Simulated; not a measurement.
# Nb3Mn3Si3, a composed functional: a self-consistent calculation at fixed positions

Program: an electronic-structure code (development build), plane waves with its own PAW datasets. The cell is strained, with displaced atoms. It was generated, and needn't be a real material.

## Input

Lengths are in Å, energies in eV and positions fractional. Keys for the starting density, mixing and convergence are left out.

```yaml
crystal:
  lattice:
    - [6.704385, -0.033981, -0.006359]
    - [-3.381621, 5.742463, 0.079178]
    - [-0.003522, 0.048597, 3.643844]
  atoms:
    - { symbol: Nb, position: [0.592981, 0.032763, 0.529584] }
    - { symbol: Nb, position: [0.370789, 0.340391, 0.484005] }
    - { symbol: Nb, position: [0.998813, 0.608045, 0.443911] }
    - { symbol: Mn, position: [0.258859, 0.028798, 0.959699] }
    - { symbol: Mn, position: [0.722775, 0.733128, 0.010391] }
    - { symbol: Mn, position: [0.972511, 0.247551, 0.998696] }
    - { symbol: Si, position: [0.322786, 0.601591, 0.06555] }
    - { symbol: Si, position: [0.640498, 0.32526, 0.00273] }
    - { symbol: Si, position: [0.001779, 0.971787, 0.447274] }
kpoints:
  mp_grid: { grid: [2, 2, 4], shift: [0, 0, 0] }
magnetization:
  spin_polarized: false
scf:
  occupations: { method: fermi_dirac }
hamiltonian:
  pseudopotentials: { kind: paw }
  xc: { exchange: pbesol, correlation: pbesol, exx: { coeff: 0.055 } }
basis:
  ecutwfc: 420
```

## Result

The hybrid ran on the mesh above. Its free energy and density were then corrected to a 3×3×5 mesh, by adding the change that a PBEsol run showed between the two meshes.

- Free energy: -26976.9052 eV per cell, -2997.4339 eV per atom (its zero depends on the PAW datasets)
- Valence electrons: 96
- k-points at the start of the run: 12
- Spin: not polarised

Electrons near each atom are the smooth valence density's integral over a sphere (radii in Å: Nb 1.40, Mn 1.40, Si 1.40). The spheres may overlap, only waves up to 11 Å⁻¹ are summed, and the values aren't ionic charges.

| Atom | Electrons |
|---|---|
| Nb 1 | 11.21 |
| Nb 2 | 11.59 |
| Nb 3 | 11.25 |
| Mn 4 | 15.00 |
| Mn 5 | 14.65 |
| Mn 6 | 14.65 |
| Si 7 | 3.66 |
| Si 8 | 3.96 |
| Si 9 | 3.95 |

Long-wave Fourier components of the smooth valence density, as its integral over the cell times exp(-iG·r), in electrons:

| h k l | d, Å | Re | Im |
|---|---|---|---|
| 1 -1 0 | 5.811 | 6.50 | -4.45 |
| 1 0 0 | 5.760 | 4.41 | -0.05 |
| 0 1 0 | 5.724 | 7.63 | -7.35 |
| 0 0 1 | 3.643 | 12.3 | -1.27 |
| 2 -1 0 | 3.352 | -20.9 | 4.80 |
| 1 -2 0 | 3.331 | -12.9 | -9.07 |
| 1 1 0 | 3.302 | -20.1 | -6.19 |
| 0 1 1 | 3.111 | 11.6 | 6.95 |
| 1 -1 -1 | 3.107 | 12.2 | 4.92 |
| 1 0 1 | 3.095 | 11.4 | 0.06 |
| 1 -1 1 | 3.066 | 13.8 | 3.41 |
| 1 0 -1 | 3.062 | 7.90 | 6.33 |
| 0 1 -1 | 3.037 | 5.95 | -5.58 |
| 2 -2 0 | 2.905 | 1.81 | -4.98 |

This state isn't known to be the ground state.
